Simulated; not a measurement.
# Ge2Ga2La, r2SCAN with spin-orbit coupling: a self-consistent calculation at fixed positions

Program: an electronic-structure code (development build), plane waves with its own PAW datasets. The cell is a known structure type with other elements put in, then strained and with its atoms displaced. It was generated, and needn't be a real material.

## Input

Lengths are in Å, energies in eV and positions fractional. Keys for the starting density, mixing and convergence are left out.

```yaml
crystal:
  lattice:
    - [2.190064, 3.761718, 0.005893]
    - [-2.266398, 3.805789, -0.01751]
    - [0.038195, -0.010947, 7.147025]
  atoms:
    - { symbol: Ge, position: [0.325135, 0.345088, 0.26124] }
    - { symbol: Ge, position: [0.653631, 0.646367, 0.707811] }
    - { symbol: Ga, position: [0.336528, 0.336926, 0.649948] }
    - { symbol: Ga, position: [0.702097, 0.672547, 0.369698] }
    - { symbol: La, position: [0.001759, 0.034029, 0.006217] }
kpoints:
  mp_grid: { grid: [5, 5, 3], shift: [0.5, 0.5, 0.5] }
magnetization:
  noncollinear: true
  spin_orbit: true
scf:
  occupations: { method: cold, width: 0.2068 }
hamiltonian:
  pseudopotentials: { kind: paw_fr }
  xc: r2scan
basis:
  ecutwfc: 500
```

## Result

- Free energy: -22428.5853 eV per cell, -4485.7171 eV per atom (its zero depends on the PAW datasets)
- Energy extrapolated to zero smearing: -22428.5772 eV per cell
- Valence electrons: 65
- k-points at the start of the run: 38
- Spin: spinor wavefunctions, with every site's spin moment under 0.01 μB

Electrons near each atom are the smooth valence density's integral over a sphere (radii in Å: Ge 1.40, Ga 1.40, La 1.40). The spheres may overlap, only waves up to 11 Å⁻¹ are summed, and the values aren't ionic charges.

| Atom | Electrons |
|---|---|
| Ge 1 | 13.03 |
| Ge 2 | 13.12 |
| Ga 3 | 11.97 |
| Ga 4 | 12.03 |
| La 5 | 8.15 |

Long-wave Fourier components of the smooth valence density, as its integral over the cell times exp(-iG·r), in electrons:

| h k l | d, Å | Re | Im |
|---|---|---|---|
| 0 0 1 | 7.147 | -10.7 | 0.16 |
| 0 1 0 | 3.873 | -17.5 | -1.29 |
| 1 0 0 | 3.806 | -14.0 | 0.17 |
| 1 1 0 | 3.783 | -15.1 | -0.27 |
| 0 0 2 | 3.573 | -18.4 | -3.84 |
| 0 1 -1 | 3.421 | 16.5 | -2.41 |
| 0 1 1 | 3.390 | 9.04 | -4.76 |
| 1 0 1 | 3.370 | 7.40 | -6.19 |
| 1 0 -1 | 3.349 | 15.4 | 0.03 |
| 1 1 -1 | 3.348 | 6.31 | -2.48 |
| 1 1 1 | 3.340 | 19.5 | 3.58 |
| 0 1 -2 | 2.640 | 24.1 | 0.23 |
| 1 0 2 | 2.615 | 2.90 | 6.59 |
| 0 1 2 | 2.612 | 4.50 | 4.27 |

This state isn't known to be the ground state.
